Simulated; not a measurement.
# Hf2LaNbO6, PBE: a self-consistent calculation at fixed positions

Program: an electronic-structure code (development build), plane waves with its own PAW datasets. The cell is a known structure type with other elements put in, at an estimated volume. It was generated, and needn't be a real material.

## Input

Lengths are in Å, energies in eV and positions fractional. Keys for the starting density, mixing and convergence are left out.

```yaml
crystal:
  lattice:
    - [1.641682, 2.848191, 4.622712]
    - [1.641682, -2.848191, 4.622712]
    - [3.283515, 0.0, -4.622712]
  atoms:
    - { symbol: Hf, position: [0.2524, 0.2524, 0.7546] }
    - { symbol: Hf, position: [0.7476, 0.7476, 0.2454] }
    - { symbol: La, position: [0.0, 0.0, 0.0] }
    - { symbol: Nb, position: [0.5, 0.5, 0.5] }
    - { symbol: O, position: [0.281, 0.281, 0.356] }
    - { symbol: O, position: [0.719, 0.719, 0.644] }
    - { symbol: O, position: [0.274, 0.758, 0.7323] }
    - { symbol: O, position: [0.242, 0.726, 0.2677] }
    - { symbol: O, position: [0.726, 0.242, 0.2677] }
    - { symbol: O, position: [0.758, 0.274, 0.7323] }
kpoints:
  mp_grid: { grid: [4, 4, 4], shift: [0.0, 0.0, 0.0] }
magnetization:
  spin_polarized: false
scf:
  occupations: { method: cold, width: 0.0124 }
  lower_state_search: "off"
hamiltonian:
  pseudopotentials: { kind: paw }
  xc: pbe
basis:
  ecutwfc: 420
```

## Result

- Free energy: -45648.1651 eV per cell, -4564.8165 eV per atom (its zero depends on the PAW datasets)
- Energy extrapolated to zero smearing: -45648.1650 eV per cell
- Valence electrons: 112
- k-points at the start of the run: 24
- Spin: not polarised

Electrons near each atom are the smooth valence density's integral over a sphere (radii in Å: Hf 1.40, La 1.40, Nb 1.40, O 0.95). The spheres may overlap, only waves up to 11 Å⁻¹ are summed, and the values aren't ionic charges.

| Atom | Electrons |
|---|---|
| Hf 1 | 23.60 |
| Hf 2 | 23.60 |
| La 3 | 8.88 |
| Nb 4 | 13.85 |
| O 5 | 5.83 |
| O 6 | 5.83 |
| O 7 | 5.81 |
| O 8 | 5.81 |
| O 9 | 5.81 |
| O 10 | 5.81 |

Long-wave Fourier components of the smooth valence density, as its integral over the cell times exp(-iG·r), in electrons:

| h k l | d, Å | Re | Im |
|---|---|---|---|
| 0 1 0 | 4.646 | -6.25 | 0.00 |
| 1 0 0 | 4.646 | -6.25 | 0.00 |
| 0 0 1 | 4.641 | -10.2 | 0.00 |
| 1 1 -1 | 4.623 | -6.05 | 0.00 |
| 0 1 -1 | 4.019 | -16.1 | 0.00 |
| 1 0 -1 | 4.019 | -16.1 | 0.00 |
| 1 1 0 | 4.015 | -14.7 | 0.00 |
| 1 -1 0 | 2.848 | 35.0 | 0.00 |
| 0 1 1 | 2.845 | 37.8 | 0.00 |
| 1 0 1 | 2.845 | 37.8 | 0.00 |
| 1 2 -1 | 2.836 | 35.1 | 0.00 |
| 2 1 -1 | 2.836 | 35.1 | 0.00 |
| 1 1 -2 | 2.835 | 32.7 | 0.00 |
| 1 -1 -1 | 2.428 | -4.75 | 0.00 |

This state isn't known to be the ground state.
